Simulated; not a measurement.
# Cl2N2Zr2, LDA: a self-consistent calculation at fixed positions

Program: an electronic-structure code (development build), plane waves with its own PAW datasets. The cell is strained, with displaced atoms. It was generated, and needn't be a real material.

## Input

Lengths are in Å, energies in eV and positions fractional. Keys for the starting density, mixing and convergence are left out.

```yaml
crystal:
  lattice:
    - [1.816465, 3.179255, 0.000141]
    - [-1.892889, 3.223379, -0.001192]
    - [0.028887, -2.135764, 8.959887]
  atoms:
    - { symbol: Cl, position: [0.391386, 0.38352, 0.162764] }
    - { symbol: Cl, position: [0.622411, 0.603639, 0.833721] }
    - { symbol: "N", position: [0.204466, 0.212263, 0.611757] }
    - { symbol: "N", position: [0.799322, 0.786012, 0.388111] }
    - { symbol: Zr, position: [0.123506, 0.108861, 0.35571] }
    - { symbol: Zr, position: [0.884296, 0.87737, 0.642336] }
kpoints:
  mp_grid: { grid: [6, 6, 2], shift: [0.5, 0.5, 0.0] }
magnetization:
  spin_polarized: false
scf:
  occupations: { method: gaussian, width: 0.1248 }
  lower_state_search: "off"
hamiltonian:
  pseudopotentials: { kind: paw }
  xc: lda
basis:
  ecutwfc: 420
```

## Result

- Free energy: -11001.8416 eV per cell, -1833.6403 eV per atom (its zero depends on the PAW datasets)
- Energy extrapolated to zero smearing: -11001.8416 eV per cell
- Valence electrons: 48
- k-points at the start of the run: 36
- Spin: not polarised

Electrons near each atom are the smooth valence density's integral over a sphere (radii in Å: Cl 1.28, N 1.02, Zr 1.40). The spheres may overlap, only waves up to 11 Å⁻¹ are summed, and the values aren't ionic charges.

| Atom | Electrons |
|---|---|
| Cl 1 | 6.21 |
| Cl 2 | 6.22 |
| N 3 | 4.95 |
| N 4 | 4.95 |
| Zr 5 | 10.19 |
| Zr 6 | 10.20 |

Long-wave Fourier components of the smooth valence density, as the integral over the cell of the density times exp(-iG·r), in electrons:

| h k l | d, Å | Re | Im |
|---|---|---|---|
| 0 0 1 | 8.960 | -14.2 | -0.01 |
| 0 0 2 | 4.480 | -7.18 | -0.16 |
| 0 1 0 | 3.219 | 5.24 | 0.18 |
| 1 1 -1 | 3.178 | 5.65 | 0.17 |
| 1 0 0 | 3.155 | 5.60 | 0.00 |
| 0 1 -1 | 3.153 | -4.07 | 0.04 |
| 1 1 0 | 3.113 | -4.05 | 0.06 |
| 1 0 -1 | 3.091 | -3.76 | -0.03 |
| 0 0 3 | 2.986 | 7.22 | -0.03 |
| 0 1 1 | 2.920 | -14.4 | -0.86 |
| 1 1 -2 | 2.890 | -15.0 | 0.07 |
| 1 0 1 | 2.872 | -14.6 | 0.37 |
| 0 1 -2 | 2.778 | 3.66 | -0.14 |
| 1 1 1 | 2.750 | 3.30 | -0.22 |

This state isn't known to be the ground state.
